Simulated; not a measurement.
# Ru2Hf2, a composed functional: a self-consistent calculation at fixed positions

Program: an electronic-structure code (development build), plane waves with its own PAW datasets. The cell is a known structure type with other elements put in, at an estimated volume. It was generated, and needn't be a real material.

## Input

Lengths are in Å, energies in eV and positions fractional. Keys for the starting density, mixing and convergence are left out.

```yaml
crystal:
  lattice:
    - [3.50279508, 0.0, 0.0]
    - [1.75139754, -5.32547068, 0.0]
    - [0.0, 0.0, -4.39564374]
  atoms:
    - { symbol: Ru, position: [0.0817, 0.8366, 0.75] }
    - { symbol: Ru, position: [0.9183, 0.1634, 0.25] }
    - { symbol: Hf, position: [0.3609, 0.2782, 0.75] }
    - { symbol: Hf, position: [0.6391, 0.7218, 0.25] }
kpoints:
  mp_grid: { grid: [3, 2, 3], shift: [0, 0, 0] }
magnetization:
  spin_polarized: false
scf:
  occupations: { method: fermi_dirac }
hamiltonian:
  pseudopotentials: { kind: paw }
  xc:
    exchange: pbe
    correlation: pbe
    exx: { coeff: 0.364, omega: 0.338 }
basis:
  ecutwfc: 420
```

## Result

The hybrid ran on the mesh above. Its free energy and density were then corrected to a 5×4×4 mesh, by adding the change that a PBE run showed between the two meshes.

- Free energy: -43207.0838 eV per cell, -10801.7710 eV per atom (its zero depends on the PAW datasets)
- Valence electrons: 84
- k-points at the start of the run: 8
- Spin: not polarised

Electrons near each atom are the smooth valence density's integral over a sphere (radii in Å: Ru 1.40, Hf 1.40). The spheres may overlap, only waves up to 11 Å⁻¹ are summed, and the values aren't ionic charges.

| Atom | Electrons |
|---|---|
| Ru 1 | 15.20 |
| Ru 2 | 15.20 |
| Hf 3 | 23.72 |
| Hf 4 | 23.72 |

Long-wave Fourier components of the smooth valence density, as the integral over the cell of the density times exp(-iG·r), in electrons:

| h k l | d, Å | Re | Im |
|---|---|---|---|
| 0 1 0 | 5.325 | 6.13 | 0.00 |
| 0 1 1 | 3.390 | 18.2 | 0.00 |
| 0 1 -1 | 3.390 | -18.2 | 0.00 |
| 1 0 0 | 3.328 | -5.20 | 0.00 |
| 1 1 0 | 3.328 | -5.21 | 0.00 |
| 0 2 0 | 2.663 | -37.8 | 0.00 |
| 1 0 1 | 2.653 | 32.6 | 0.00 |
| 1 0 -1 | 2.653 | -32.6 | 0.00 |
| 1 1 1 | 2.653 | -32.6 | 0.00 |
| 1 1 -1 | 2.653 | 32.6 | 0.00 |
| 1 2 0 | 2.494 | 26.6 | 0.00 |
| 1 -1 0 | 2.494 | 26.6 | 0.00 |
| 0 2 1 | 2.277 | -21.9 | 0.00 |
| 0 2 -1 | 2.277 | 21.9 | 0.00 |

This state isn't known to be the ground state.
